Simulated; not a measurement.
# NS2Cl6In, a composed functional: a self-consistent calculation at fixed positions

Program: an electronic-structure code (development build), plane waves with its own PAW datasets. The cell is a known structure type with other elements put in, at an estimated volume, with no exact symmetry. It was generated, and needn't be a real material.

## Input

Lengths are in Å, energies in eV and positions fractional. Keys for the starting density, mixing and convergence are left out.

```yaml
crystal:
  lattice:
    - [0.03115117, -0.0218571, 7.05424193]
    - [4.63856768, -3.97538871, 3.55993649]
    - [4.61874086, 3.98859099, -3.51896451]
  atoms:
    - { symbol: "N", position: [0.009748, 0.503173, 0.512993] }
    - { symbol: S, position: [0.191992, 0.30339, 0.683869] }
    - { symbol: S, position: [0.810566, 0.667687, 0.292436] }
    - { symbol: Cl, position: [0.284782, 0.715747, 0.302507] }
    - { symbol: Cl, position: [0.743765, 0.284605, 0.708835] }
    - { symbol: In, position: [0.995712, 0.001143, 0.988471] }
    - { symbol: Cl, position: [0.216008, 0.173824, 0.160697] }
    - { symbol: Cl, position: [0.237084, 0.815244, 0.824097] }
    - { symbol: Cl, position: [0.753705, 0.187492, 0.177824] }
    - { symbol: Cl, position: [0.769779, 0.811714, 0.838229] }
kpoints:
  mp_grid: { grid: [4, 3, 3], shift: [0.0, 0.5, 0.5] }
magnetization:
  spin_polarized: false
scf:
  occupations: { method: fermi_dirac }
  lower_state_search: "off"
hamiltonian:
  pseudopotentials: { kind: paw }
  xc: { exchange: r2scan, correlation: pbe }
basis:
  ecutwfc: 500
```

## Result

- Free energy: -14310.8221 eV per cell, -1431.0822 eV per atom (its zero depends on the PAW datasets)
- Energy extrapolated to zero smearing: -14310.6113 eV per cell
- Valence electrons: 72
- k-points at the start of the run: 19
- Spin: not polarised

Electrons near each atom are the smooth valence density's integral over a sphere (radii in Å: N 1.02, S 1.32, Cl 1.28, In 1.40). The spheres may overlap, only waves up to 11 Å⁻¹ are summed, and the values aren't ionic charges.

| Atom | Electrons |
|---|---|
| N 1 | 5.36 |
| S 2 | 5.85 |
| S 3 | 5.62 |
| Cl 4 | 6.15 |
| Cl 5 | 6.24 |
| In 6 | 12.00 |
| Cl 7 | 6.26 |
| Cl 8 | 6.25 |
| Cl 9 | 6.16 |
| Cl 10 | 6.21 |

Long-wave Fourier components of the smooth valence density, as its integral over the cell times exp(-iG·r), in electrons:

| h k l | d, Å | Re | Im |
|---|---|---|---|
| 0 0 1 | 6.036 | 11.4 | 0.99 |
| 0 1 0 | 6.019 | 9.68 | -0.12 |
| 1 1 0 | 5.635 | 10.2 | -1.84 |
| 1 0 -1 | 5.587 | 9.31 | -0.37 |
| 1 1 -1 | 5.290 | 15.6 | -0.23 |
| 1 0 0 | 5.258 | 18.9 | 0.26 |
| 0 1 1 | 4.628 | 19.4 | 0.95 |
| 0 1 -1 | 3.971 | 18.4 | -0.51 |
| 2 1 -1 | 3.527 | 9.53 | -3.20 |
| 1 2 0 | 3.492 | 10.8 | -0.46 |
| 1 1 1 | 3.489 | 10.3 | 0.10 |
| 1 0 -2 | 3.475 | 9.93 | -0.93 |
| 1 -1 -1 | 3.460 | 13.6 | -0.95 |
| 1 2 -1 | 3.251 | 2.37 | -0.50 |

This state isn't known to be the ground state.
